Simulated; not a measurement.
# Ba2P6NaOs, PBE: a self-consistent calculation at fixed positions

Program: an electronic-structure code (development build), plane waves with its own PAW datasets. The cell is a known structure type with other elements put in, then strained and with its atoms displaced. It was generated, and needn't be a real material.

## Input

Lengths are in Å, energies in eV and positions fractional. Keys for the starting density, mixing and convergence are left out.

```yaml
crystal:
  lattice:
    - [-0.080423, 4.770955, 4.806718]
    - [4.59217, 0.008537, 4.717758]
    - [4.600847, 4.690672, -0.00014]
  atoms:
    - { symbol: Ba, position: [0.252422, 0.255294, 0.23944] }
    - { symbol: Ba, position: [0.757078, 0.757642, 0.742822] }
    - { symbol: P, position: [0.790366, 0.230502, 0.204482] }
    - { symbol: P, position: [0.223257, 0.776083, 0.233428] }
    - { symbol: P, position: [0.213048, 0.779556, 0.794789] }
    - { symbol: P, position: [0.782635, 0.215602, 0.768753] }
    - { symbol: P, position: [0.248124, 0.220079, 0.768169] }
    - { symbol: P, position: [0.768192, 0.778444, 0.234353] }
    - { symbol: Na, position: [0.501278, 0.502411, 0.504946] }
    - { symbol: Os, position: [0.01145, 0.008131, 0.990355] }
kpoints:
  mp_grid: { grid: [3, 4, 4], shift: [0.0, 0.5, 0.0] }
magnetization:
  spin_polarized: false
scf:
  occupations: { method: fermi_dirac }
  lower_state_search: "off"
hamiltonian:
  pseudopotentials: { kind: paw }
  xc: pbe
basis:
  ecutwfc: 420
```

## Result

- Free energy: -29300.4062 eV per cell, -2930.0406 eV per atom (its zero depends on the PAW datasets)
- Energy extrapolated to zero smearing: -29300.2772 eV per cell
- Valence electrons: 75
- k-points at the start of the run: 24
- Spin: not polarised

Electrons near each atom are the smooth valence density's integral over a sphere (radii in Å: Ba 1.40, P 1.39, Na 1.40, Os 1.40). The spheres may overlap, only waves up to 11 Å⁻¹ are summed, and the values aren't ionic charges.

| Atom | Electrons |
|---|---|
| Ba 1 | 7.40 |
| Ba 2 | 7.41 |
| P 3 | 4.98 |
| P 4 | 4.71 |
| P 5 | 5.19 |
| P 6 | 4.75 |
| P 7 | 4.74 |
| P 8 | 4.55 |
| Na 9 | 8.66 |
| Os 10 | 16.63 |

Long-wave Fourier components of the smooth valence density, as its integral over the cell times exp(-iG·r), in electrons:

| h k l | d, Å | Re | Im |
|---|---|---|---|
| 1 0 0 | 5.532 | 9.05 | -0.96 |
| 0 0 1 | 5.408 | 8.93 | 1.04 |
| 1 1 1 | 5.406 | 7.93 | -0.50 |
| 0 1 0 | 5.396 | 9.10 | -0.55 |
| 1 1 0 | 4.761 | 14.6 | -0.75 |
| 1 0 1 | 4.726 | 14.8 | -1.06 |
| 0 1 1 | 4.636 | 15.2 | -0.15 |
| 2 1 1 | 3.385 | 21.1 | -1.86 |
| 1 0 -1 | 3.353 | 21.4 | -1.70 |
| 1 -1 0 | 3.334 | 21.4 | -0.22 |
| 0 1 -1 | 3.323 | 20.8 | -2.14 |
| 1 2 1 | 3.291 | 20.9 | -1.44 |
| 1 1 2 | 3.285 | 21.0 | -0.37 |
| 2 1 0 | 2.896 | 2.64 | -1.53 |

This state isn't known to be the ground state.
